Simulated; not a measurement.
# Ge2Dy, a composed functional: a self-consistent calculation at fixed positions

Program: an electronic-structure code (development build), plane waves with its own PAW datasets. The cell is a known structure type with other elements put in, then strained and with its atoms displaced. It was generated, and needn't be a real material.

## Input

Lengths are in Å, energies in eV and positions fractional. Keys for the starting density, mixing and convergence are left out.

```yaml
crystal:
  lattice:
    - [3.951862, 0.001535, 0.02336]
    - [-1.974602, 3.402388, -0.016657]
    - [0.025129, -0.006182, 4.267826]
  atoms:
    - { symbol: Ge, position: [0.376306, 0.787752, 0.580367] }
    - { symbol: Ge, position: [0.649996, 0.34068, 0.506791] }
    - { symbol: Dy, position: [0.04182, 0.024947, 0.948536] }
kpoints:
  mp_grid: { grid: [5, 5, 4], shift: [0.5, 0.5, 0.0] }
magnetization:
  spin_polarized: false
scf:
  occupations: { method: cold, width: 0.1396 }
  lower_state_search: "off"
hamiltonian:
  pseudopotentials: { kind: paw }
  xc: { exchange: rpw86, correlation: pbe }
basis:
  ecutwfc: 420
```

## Result

- Free energy: -19317.4861 eV per cell, -6439.1620 eV per atom (its zero depends on the PAW datasets)
- Energy extrapolated to zero smearing: -19317.4728 eV per cell
- Valence electrons: 48
- k-points at the start of the run: 51
- Spin: not polarised

Electrons near each atom are the smooth valence density's integral over a sphere (radii in Å: Ge 1.40, Dy 1.40). The spheres may overlap, only waves up to 11 Å⁻¹ are summed, and the values aren't ionic charges.

| Atom | Electrons |
|---|---|
| Ge 1 | 13.92 |
| Ge 2 | 13.81 |
| Dy 3 | 18.11 |

Long-wave Fourier components of the smooth valence density, as its integral over the cell times exp(-iG·r), in electrons:

| h k l | d, Å | Re | Im |
|---|---|---|---|
| 0 0 1 | 4.268 | -6.67 | 11.0 |
| 1 0 0 | 3.419 | -0.26 | -2.47 |
| 1 -1 0 | 3.416 | 1.05 | -5.72 |
| 0 1 0 | 3.403 | 10.5 | -0.80 |
| 1 -1 1 | 2.682 | 19.5 | 2.91 |
| 1 0 1 | 2.680 | 25.4 | -4.41 |
| 0 1 -1 | 2.664 | 17.2 | -6.28 |
| 0 1 1 | 2.657 | 10.4 | 2.76 |
| 1 0 -1 | 2.657 | 17.7 | -4.82 |
| 1 -1 -1 | 2.652 | 22.3 | 3.27 |
| 0 0 2 | 2.134 | 19.1 | -1.53 |
| 2 -1 0 | 1.976 | 21.9 | 0.34 |
| 1 1 0 | 1.968 | 18.6 | -9.19 |
| 1 -2 0 | 1.967 | 17.7 | 8.63 |

This state isn't known to be the ground state.
